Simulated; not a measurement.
# AgMo2B2, r2SCAN: a self-consistent calculation at fixed positions

Program: an electronic-structure code (development build), plane waves with its own PAW datasets. The cell is a known structure type with other elements put in, then strained and with its atoms displaced. It was generated, and needn't be a real material.

## Input

Lengths are in Å, energies in eV and positions fractional. Keys for the starting density, mixing and convergence are left out.

```yaml
crystal:
  lattice:
    - [-0.05733, 0.020589, 3.316848]
    - [3.860251, -2.456449, 1.579964]
    - [3.853891, 2.357484, -1.707425]
  atoms:
    - { symbol: Ag, position: [0.03717, 0.993897, 0.009525] }
    - { symbol: Mo, position: [0.511886, 0.710737, 0.708026] }
    - { symbol: Mo, position: [0.510719, 0.310007, 0.293332] }
    - { symbol: B, position: [0.828582, 0.690838, 0.319699] }
    - { symbol: B, position: [0.215292, 0.277404, 0.707546] }
kpoints:
  mp_grid: { grid: [7, 4, 5], shift: [0.0, 0.0, 0.0] }
magnetization:
  spin_polarized: false
scf:
  occupations: { method: fermi_dirac, width: 0.0169 }
  lower_state_search: "off"
hamiltonian:
  pseudopotentials: { kind: paw }
  xc: r2scan
basis:
  ecutwfc: 500
```

## Result

- Free energy: -17850.8375 eV per cell, -3570.1675 eV per atom (its zero depends on the PAW datasets)
- Energy extrapolated to zero smearing: -17850.8361 eV per cell
- Valence electrons: 53
- k-points at the start of the run: 71
- Spin: not polarised

Electrons near each atom are the smooth valence density's integral over a sphere (radii in Å: Ag 1.40, Mo 1.40, B 1.15). The spheres may overlap, only waves up to 11 Å⁻¹ are summed, and the values aren't ionic charges.

| Atom | Electrons |
|---|---|
| Ag 1 | 18.77 |
| Mo 2 | 12.55 |
| Mo 3 | 12.57 |
| B 4 | 2.90 |
| B 5 | 2.90 |

Long-wave Fourier components of the smooth valence density, as its integral over the cell times exp(-iG·r), in electrons:

| h k l | d, Å | Re | Im |
|---|---|---|---|
| 0 1 0 | 4.143 | 7.87 | 0.88 |
| 0 0 1 | 4.048 | 8.33 | -0.76 |
| 0 1 1 | 3.854 | 2.31 | 0.86 |
| 1 0 -1 | 3.083 | 14.1 | -2.37 |
| 1 1 0 | 3.009 | 14.3 | -3.00 |
| 1 0 0 | 2.749 | -1.57 | -1.86 |
| 1 1 -1 | 2.719 | -1.38 | 0.26 |
| 0 1 -1 | 2.417 | 20.6 | 0.02 |
| 0 2 1 | 2.293 | 18.0 | -1.01 |
| 1 -1 -1 | 2.284 | 19.0 | -2.13 |
| 0 1 2 | 2.245 | 16.8 | -1.33 |
| 1 0 -2 | 2.236 | 18.9 | -1.63 |
| 1 2 0 | 2.208 | 17.6 | -3.12 |
| 1 1 1 | 2.194 | 17.9 | -3.61 |

This state isn't known to be the ground state.
